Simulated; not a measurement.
# Fe4Zr2, PBE: a self-consistent calculation at fixed positions

Program: an electronic-structure code (development build), plane waves with its own PAW datasets. The cell is a crystal's, with a point defect. It was generated, and needn't be a real material.

## Input

Lengths are in Å, energies in eV and positions fractional. Keys for the starting density, mixing and convergence are left out.

```yaml
crystal:
  lattice:
    - [0.033982, 3.518766, 3.552319]
    - [3.669218, -0.01214, 3.598441]
    - [3.638592, 3.534263, 0.018485]
  atoms:
    - { symbol: Fe, position: [0.990923, 0.988078, 0.016201] }
    - { symbol: Zr, position: [0.23642, 0.225607, 0.283345] }
    - { symbol: Zr, position: [0.638116, 0.614326, 0.636751] }
    - { symbol: Fe, position: [0.135838, 0.604414, 0.642124] }
    - { symbol: Fe, position: [0.629404, 0.621543, 0.120208] }
    - { symbol: Fe, position: [0.639883, 0.10844, 0.637842] }
kpoints:
  mp_grid: { grid: [5, 4, 5], shift: [0.0, 0.0, 0.5] }
magnetization:
  spin_polarized: false
scf:
  occupations: { method: fermi_dirac, width: 0.0418 }
  lower_state_search: "off"
hamiltonian:
  pseudopotentials: { kind: paw }
  xc: pbe
basis:
  ecutwfc: 420
```

## Result

- Free energy: -26287.7669 eV per cell, -4381.2945 eV per atom (its zero depends on the PAW datasets)
- Energy extrapolated to zero smearing: -26287.7227 eV per cell
- Valence electrons: 88
- k-points at the start of the run: 51
- Spin: not polarised

Electrons near each atom are the smooth valence density's integral over a sphere (radii in Å: Fe 1.40, Zr 1.40). The spheres may overlap, only waves up to 11 Å⁻¹ are summed, and the values aren't ionic charges.

| Atom | Electrons |
|---|---|
| Fe 1 | 15.36 |
| Zr 2 | 10.05 |
| Zr 3 | 10.57 |
| Fe 4 | 15.93 |
| Fe 5 | 15.90 |
| Fe 6 | 15.89 |

Long-wave Fourier components of the smooth valence density, as its integral over the cell times exp(-iG·r), in electrons:

| h k l | d, Å | Re | Im |
|---|---|---|---|
| 0 1 0 | 4.165 | -1.44 | 7.32 |
| 1 1 1 | 4.146 | -9.79 | -13.7 |
| 0 0 1 | 4.119 | -0.99 | 8.29 |
| 1 0 0 | 4.095 | -0.12 | 8.79 |
| 0 1 1 | 3.636 | 4.70 | 5.40 |
| 1 1 0 | 3.566 | 4.46 | 5.32 |
| 1 0 1 | 3.533 | 4.37 | 5.79 |
| 1 2 1 | 2.569 | 20.5 | 3.08 |
| 1 1 2 | 2.535 | 20.2 | -4.44 |
| 1 -1 0 | 2.533 | 9.76 | 2.32 |
| 1 0 -1 | 2.523 | 9.08 | 3.00 |
| 0 1 -1 | 2.519 | 8.75 | 4.73 |
| 2 1 1 | 2.500 | 20.2 | 1.71 |
| 0 2 1 | 2.195 | 16.3 | 14.6 |

This state isn't known to be the ground state.
